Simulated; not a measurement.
# SrVO3, PBE +U with spin-orbit coupling: a self-consistent calculation at fixed positions

Program: an electronic-structure code (development build), plane waves with its own PAW datasets. The cell matches entry 1512117 of the Crystallography Open Database, at 1.038 times its volume per atom.

## Input

Lengths are in Å, energies in eV and positions fractional. Keys for the starting density, mixing and convergence are left out.

```yaml
crystal:
  lattice:
    - [3.889469, 0.0, 0.0]
    - [0.0, 3.889469, 0.0]
    - [0.0, 0.0, 3.889469]
  atoms:
    - { symbol: Sr, position: [0.5, 0.5, 0.5] }
    - { symbol: V, position: [0.0, 0.0, 0.0], spin: 2, spin_axis: [0.0, 0.0, 1.0] }
    - { symbol: O, position: [0.5, 0.0, 0.0] }
    - { symbol: O, position: [0.0, 0.5, 0.0] }
    - { symbol: O, position: [0.0, 0.0, 0.5] }
kpoints:
  mp_grid: { grid: [5, 5, 5], shift: [0.5, 0.5, 0.5] }
magnetization:
  noncollinear: true
  spin_orbit: true
scf:
  occupations: { method: fermi_dirac }
hamiltonian:
  pseudopotentials: { kind: paw_fr }
  xc: pbe
  hubbard:
    projectors: all-electron-ortho-atomic
    sites: [{ species: V, l: d, u: 5.12, j: 0.47 }]
basis:
  ecutwfc: 420
```

## Result

- Free energy: -8161.6460 eV per cell, -1632.3292 eV per atom (its zero depends on the PAW datasets)
- Energy extrapolated to zero smearing: -8161.6457 eV per cell
- Valence electrons: 41
- k-points at the start of the run: 125 (the crystal's symmetry wasn't imposed)
- Spin: spinor wavefunctions
- Total spin moment of the cell: about (0.0, 0.0, 0.2) μB

Electrons near each atom are the smooth valence density's integral over a sphere (radii in Å: Sr 1.40, V 1.40, O 0.95). The spheres may overlap, only waves up to 11 Å⁻¹ are summed, and the values aren't ionic charges. The spin moments are the program's own, under a smooth weight round each atom that overlaps its neighbours', so an atom can show some of a neighbour's spin and they needn't add up to the total.

| Atom | Electrons | Spin moment (x, y, z), μB |
|---|---|---|
| Sr 1 | 8.07 | 0.00, 0.00, 0.00 |
| V 2 | 13.15 | 0.00, 0.00, 0.15 |
| O 3 | 5.74 | 0.00, 0.00, -0.02 |
| O 4 | 5.74 | 0.00, 0.00, -0.02 |
| O 5 | 5.74 | 0.00, 0.00, 0.07 |

Eigenvalues of the Hubbard occupation matrices (spin and orbital together):

- V 2 3d: 0.13 0.18 0.19 0.19 0.21 0.30 0.31 0.32 0.32 0.99

Long-wave Fourier components of the smooth valence density, as its integral over the cell times exp(-iG·r), in electrons:

| h k l | d, Å | Re | Im |
|---|---|---|---|
| 0 0 1 | 3.889 | 8.59 | 0.00 |
| 0 1 0 | 3.889 | 8.57 | 0.00 |
| 1 0 0 | 3.889 | 8.57 | 0.00 |
| 0 1 1 | 2.750 | 7.49 | 0.00 |
| 0 1 -1 | 2.750 | 7.49 | 0.00 |
| 1 0 1 | 2.750 | 7.49 | 0.00 |
| 1 0 -1 | 2.750 | 7.49 | 0.00 |
| 1 1 0 | 2.750 | 7.53 | 0.00 |
| 1 -1 0 | 2.750 | 7.43 | 0.00 |
| 1 1 1 | 2.246 | -7.17 | 0.00 |
| 1 1 -1 | 2.246 | -7.17 | 0.00 |
| 1 -1 1 | 2.246 | -7.20 | 0.00 |
| 1 -1 -1 | 2.246 | -7.20 | 0.00 |
| 0 0 2 | 1.945 | 16.3 | 0.00 |

This state isn't known to be the ground state.
